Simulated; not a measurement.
# Cs2Sm2Zn2Te6, r2SCAN: a self-consistent calculation at fixed positions

Program: an electronic-structure code (development build), plane waves with its own PAW datasets. The cell is a known structure type with other elements put in, then strained and with its atoms displaced. It was generated, and needn't be a real material.

## Input

Lengths are in Å, energies in eV and positions fractional. Keys for the starting density, mixing and convergence are left out.

```yaml
crystal:
  lattice:
    - [4.362255, 0.006966, -0.002383]
    - [2.167943, -8.246212, 0.019566]
    - [0.006313, 0.029056, -11.416799]
  atoms:
    - { symbol: Cs, position: [0.768534, 0.509022, 0.752293] }
    - { symbol: Cs, position: [0.265572, 0.485286, 0.253397] }
    - { symbol: Sm, position: [0.995992, 0.006488, 0.991703] }
    - { symbol: Sm, position: [0.001196, 0.997117, 0.510022] }
    - { symbol: Zn, position: [0.48016, 0.088029, 0.754094] }
    - { symbol: Zn, position: [0.537238, 0.912798, 0.242485] }
    - { symbol: Te, position: [0.396711, 0.254818, 0.948914] }
    - { symbol: Te, position: [0.609988, 0.75593, 0.438324] }
    - { symbol: Te, position: [0.613368, 0.758509, 0.060427] }
    - { symbol: Te, position: [0.373638, 0.233227, 0.559244] }
    - { symbol: Te, position: [0.073098, 0.890527, 0.757453] }
    - { symbol: Te, position: [0.953859, 0.120837, 0.23919] }
kpoints:
  mp_grid: { grid: [4, 3, 2], shift: [0.0, 0.5, 0.0] }
magnetization:
  spin_polarized: false
scf:
  occupations: { method: gaussian, width: 0.0108 }
  lower_state_search: standard
hamiltonian:
  pseudopotentials: { kind: paw }
  xc: r2scan
basis:
  ecutwfc: 500
```

## Result

- Free energy: -76512.7084 eV per cell, -6376.0590 eV per atom (its zero depends on the PAW datasets)
- Energy extrapolated to zero smearing: -76512.7081 eV per cell
- Valence electrons: 170
- k-points at the start of the run: 14
- Spin: not polarised

Electrons near each atom are the smooth valence density's integral over a sphere (radii in Å: Cs 1.40, Sm 1.40, Zn 1.40, Te 1.40). The spheres may overlap, only waves up to 11 Å⁻¹ are summed, and the values aren't ionic charges.

| Atom | Electrons |
|---|---|
| Cs 1 | 6.69 |
| Cs 2 | 6.69 |
| Sm 3 | 13.77 |
| Sm 4 | 13.73 |
| Zn 5 | 11.31 |
| Zn 6 | 11.33 |
| Te 7 | 14.25 |
| Te 8 | 14.25 |
| Te 9 | 14.27 |
| Te 10 | 14.30 |
| Te 11 | 14.32 |
| Te 12 | 14.23 |

Long-wave Fourier components of the smooth valence density, as its integral over the cell times exp(-iG·r), in electrons:

| h k l | d, Å | Re | Im |
|---|---|---|---|
| 0 0 1 | 11.417 | 2.88 | 0.66 |
| 0 1 0 | 8.250 | 57.6 | -1.38 |
| 0 1 -1 | 6.703 | -11.6 | -3.33 |
| 0 1 1 | 6.671 | 12.4 | 0.94 |
| 0 0 2 | 5.708 | 5.57 | -1.77 |
| 0 1 -2 | 4.705 | 2.29 | 2.12 |
| 0 1 2 | 4.683 | -2.10 | -3.15 |
| 1 0 0 | 4.221 | -10.7 | -0.95 |
| 1 1 0 | 4.214 | -6.86 | -2.03 |
| 0 2 0 | 4.125 | -3.76 | -0.05 |
| 1 0 1 | 3.962 | 13.0 | 3.92 |
| 1 0 -1 | 3.956 | -14.0 | -0.26 |
| 1 1 -1 | 3.954 | 19.9 | -0.46 |
| 1 1 1 | 3.953 | -15.3 | 4.02 |

This state isn't known to be the ground state.
